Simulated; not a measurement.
# Se2CrAg, a composed functional: a self-consistent calculation at fixed positions

Program: an electronic-structure code (development build), plane waves with its own PAW datasets. The cell is strained, with displaced atoms. It was generated, and needn't be a real material.

## Input

Lengths are in Å, energies in eV and positions fractional. Keys for the starting density, mixing and convergence are left out.

```yaml
crystal:
  lattice:
    - [3.694881, -0.011532, -0.033678]
    - [-1.857428, 3.226195, 0.029187]
    - [-1.915309, 1.106568, 7.086499]
  atoms:
    - { symbol: Se, position: [0.165281, 0.813462, 0.410859], spin: 0.0 }
    - { symbol: Cr, position: [0.67539, 0.301533, 0.190212], spin: 3.0 }
    - { symbol: Ag, position: [0.328449, 0.797325, 0.798085], spin: 0.0 }
    - { symbol: Se, position: [0.029882, 0.009373, 0.034045], spin: 0.0 }
kpoints:
  mp_grid: { grid: [6, 6, 3], shift: [0, 0, 0] }
magnetization:
  spin_polarized: true
scf:
  occupations: { method: fermi_dirac }
hamiltonian:
  pseudopotentials: { kind: paw }
  xc: { exchange: pbesol, correlation: pbesol, exx: { coeff: 0.43 } }
basis:
  ecutwfc: 420
```

## Result

- Free energy: -21819.8232 eV per cell, -5454.9558 eV per atom (its zero depends on the PAW datasets)
- Energy extrapolated to zero smearing: -21819.8222 eV per cell
- Valence electrons: 65
- k-points at the start of the run: 56
- Spin: collinear
- Total spin moment of the cell: about 3.0 μB

Electrons near each atom are the smooth valence density's integral over a sphere (radii in Å: Se 1.40, Cr 1.40, Ag 1.40). The spheres may overlap, only waves up to 11 Å⁻¹ are summed, and the values aren't ionic charges. The spin moments are the program's own, from other spheres that don't overlap.

| Atom | Electrons | Spin moment, μB |
|---|---|---|
| Se 1 | 15.06 | -0.39 |
| Cr 2 | 13.55 | 3.15 |
| Ag 3 | 18.00 | -0.02 |
| Se 4 | 15.52 | -0.11 |

Long-wave Fourier components of the smooth valence density, as its integral over the cell times exp(-iG·r), in electrons:

| h k l | d, Å | Re | Im |
|---|---|---|---|
| 0 0 1 | 7.064 | 11.8 | -6.22 |
| 0 0 2 | 3.532 | -2.90 | 6.77 |
| 1 -1 -1 | 3.186 | 24.4 | 9.28 |
| 0 1 0 | 3.180 | 16.4 | 13.1 |
| 1 0 0 | 3.155 | 6.14 | -14.7 |
| 0 1 1 | 3.088 | -7.75 | -7.06 |
| 1 0 -1 | 3.070 | -10.7 | 12.8 |
| 1 -1 0 | 3.058 | -14.9 | -14.6 |
| 1 -1 -2 | 2.772 | 19.7 | 10.1 |
| 0 1 -1 | 2.743 | 20.4 | -9.95 |
| 1 0 1 | 2.722 | 14.4 | -1.12 |
| 0 1 2 | 2.574 | -10.1 | 3.38 |
| 1 0 -2 | 2.567 | 0.55 | -2.66 |
| 1 -1 1 | 2.537 | -3.17 | -0.07 |

This state isn't known to be the ground state.
